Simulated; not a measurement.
# AlAsO4N6FeMg2, r2SCAN +U: a self-consistent calculation at fixed positions

Program: an electronic-structure code (development build), plane waves with its own PAW datasets. The cell is a stack of two films. It was generated, and needn't be a real material.

## Input

Lengths are in Å, energies in eV and positions fractional. Keys for the starting density, mixing and convergence are left out.

```yaml
crystal:
  lattice:
    - [4.873227, -0.061394, -0.062066]
    - [2.330884, 4.188594, -0.031486]
    - [-0.109005, -0.002251, 8.513363]
  atoms:
    - { symbol: Al, position: [0.043189, 0.064575, 0.361977] }
    - { symbol: As, position: [0.372539, 0.395722, 0.232796] }
    - { symbol: O, position: [0.918169, 0.493759, 0.305248] }
    - { symbol: O, position: [0.270636, 0.858938, 0.170954] }
    - { symbol: O, position: [0.652758, 0.13793, 0.04718] }
    - { symbol: O, position: [0.628229, 0.134448, 0.432342] }
    - { symbol: "N", position: [0.026498, 0.044512, 0.645809] }
    - { symbol: "N", position: [0.694443, 0.184924, 0.859351] }
    - { symbol: "N", position: [0.712438, 0.698022, 0.869245] }
    - { symbol: "N", position: [0.014432, 0.545013, 0.642607] }
    - { symbol: "N", position: [0.188971, 0.708714, 0.872151] }
    - { symbol: "N", position: [0.541837, 0.036124, 0.643181] }
    - { symbol: Fe, position: [0.856662, 0.872437, 0.760704] }
    - { symbol: Mg, position: [0.194468, 0.191556, 0.871846] }
    - { symbol: Mg, position: [0.528559, 0.537105, 0.645266] }
kpoints:
  mp_grid: { grid: [4, 4, 2], shift: [0.0, 0.5, 0.5] }
magnetization:
  spin_polarized: false
scf:
  occupations: { method: fermi_dirac }
  lower_state_search: "off"
hamiltonian:
  pseudopotentials: { kind: paw }
  xc: r2scan
  hubbard:
    projectors: all-electron-ortho-atomic
    sites: [{ species: Fe, l: d, u_eff: 1.86 }]
basis:
  ecutwfc: 500
```

## Result

- Free energy: -18302.3767 eV per cell, -1220.1584 eV per atom (its zero depends on the PAW datasets)
- Energy extrapolated to zero smearing: -18302.2627 eV per cell
- Valence electrons: 108
- k-points at the start of the run: 16
- Spin: not polarised

Electrons near each atom are the smooth valence density's integral over a sphere (radii in Å: Al 1.40, As 1.40, O 0.95, N 1.02, Fe 1.40, Mg 1.40). The spheres may overlap, only waves up to 11 Å⁻¹ are summed, and the values aren't ionic charges.

| Atom | Electrons |
|---|---|
| Al 1 | 2.35 |
| As 2 | 13.78 |
| O 3 | 5.54 |
| O 4 | 5.53 |
| O 5 | 5.50 |
| O 6 | 5.54 |
| N 7 | 4.74 |
| N 8 | 5.06 |
| N 9 | 4.79 |
| N 10 | 4.68 |
| N 11 | 4.72 |
| N 12 | 4.75 |
| Fe 13 | 20.63 |
| Mg 14 | 8.89 |
| Mg 15 | 8.94 |

Eigenvalues of the Hubbard occupation matrices (for one spin):

- Fe 13 3d: 0.57 0.58 0.64 0.70 0.74

Long-wave Fourier components of the smooth valence density, as its integral over the cell times exp(-iG·r), in electrons:

| h k l | d, Å | Re | Im |
|---|---|---|---|
| 0 0 1 | 8.511 | 3.58 | 20.7 |
| 1 0 0 | 4.287 | -3.29 | 5.01 |
| 0 0 2 | 4.256 | -30.5 | 0.64 |
| 0 1 0 | 4.218 | 3.92 | -4.37 |
| 1 1 0 | 4.150 | 1.55 | 23.6 |
| 1 0 -1 | 3.863 | 17.4 | -18.3 |
| 1 0 1 | 3.796 | -14.9 | 5.90 |
| 0 1 -1 | 3.781 | 19.6 | -15.8 |
| 0 1 1 | 3.778 | -7.65 | 14.6 |
| 1 1 -1 | 3.763 | 0.74 | 2.94 |
| 1 1 1 | 3.698 | -2.11 | -1.33 |
| 1 0 -2 | 3.054 | -2.55 | -6.81 |
| 1 1 -2 | 3.005 | 2.14 | 1.63 |
| 0 1 -2 | 2.997 | 0.93 | -12.2 |

This state isn't known to be the ground state.
